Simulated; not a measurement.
# Sn4Co2, a composed functional: a self-consistent calculation at fixed positions

Program: an electronic-structure code (development build), plane waves with its own PAW datasets. The cell is a known structure type with other elements put in, at an estimated volume. It was generated, and needn't be a real material.

## Input

Lengths are in Å, energies in eV and positions fractional. Keys for the starting density, mixing and convergence are left out.

```yaml
crystal:
  lattice:
    - [0.0, 0.0, 5.276611]
    - [3.239859, -3.239859, 2.638305]
    - [3.239859, 3.239859, -2.638305]
  atoms:
    - { symbol: Sn, position: [0.66112, 0.5, 0.82224] }
    - { symbol: Sn, position: [0.16112, 0.17776, 0.5] }
    - { symbol: Sn, position: [0.33888, 0.5, 0.17776] }
    - { symbol: Sn, position: [0.83888, 0.82224, 0.5] }
    - { symbol: Co, position: [0.25, 0.0, 0.0] }
    - { symbol: Co, position: [0.75, 0.0, 0.0] }
kpoints:
  mp_grid: { grid: [5, 4, 4], shift: [0.5, 0.0, 0.0] }
magnetization:
  spin_polarized: false
scf:
  occupations: { method: fermi_dirac, width: 0.0397 }
  lower_state_search: "off"
hamiltonian:
  pseudopotentials: { kind: paw }
  xc: { exchange: r2scan, correlation: pbe }
basis:
  ecutwfc: 500
```

## Result

- Free energy: -34414.1693 eV per cell, -5735.6949 eV per atom (its zero depends on the PAW datasets)
- Energy extrapolated to zero smearing: -34414.1621 eV per cell
- Valence electrons: 90
- k-points at the start of the run: 27
- Spin: not polarised

Electrons near each atom are the smooth valence density's integral over a sphere (radii in Å: Sn 1.40, Co 1.39). The spheres may overlap, only waves up to 11 Å⁻¹ are summed, and the values aren't ionic charges.

| Atom | Electrons |
|---|---|
| Sn 1 | 12.26 |
| Sn 2 | 12.26 |
| Sn 3 | 12.26 |
| Sn 4 | 12.26 |
| Co 5 | 16.74 |
| Co 6 | 16.74 |

Long-wave Fourier components of the smooth valence density, as its integral over the cell times exp(-iG·r), in electrons:

| h k l | d, Å | Re | Im |
|---|---|---|---|
| 0 0 1 | 4.582 | 17.6 | 0.00 |
| 0 1 0 | 4.582 | 17.6 | 0.00 |
| 0 1 -1 | 3.240 | 11.2 | 0.00 |
| 0 1 1 | 3.240 | 11.2 | 0.00 |
| 2 1 -1 | 2.638 | 5.40 | 0.00 |
| 1 0 1 | 2.540 | -21.2 | 0.00 |
| 1 0 -2 | 2.540 | 21.2 | 0.00 |
| 1 1 1 | 2.540 | 21.2 | 0.00 |
| 1 1 -2 | 2.540 | -21.2 | 0.00 |
| 1 2 0 | 2.540 | -21.2 | 0.00 |
| 1 2 -1 | 2.540 | 21.2 | 0.00 |
| 1 -1 0 | 2.540 | 21.2 | 0.00 |
| 1 -1 -1 | 2.540 | -21.2 | 0.00 |
| 0 0 2 | 2.291 | 26.1 | 0.00 |

This state isn't known to be the ground state.
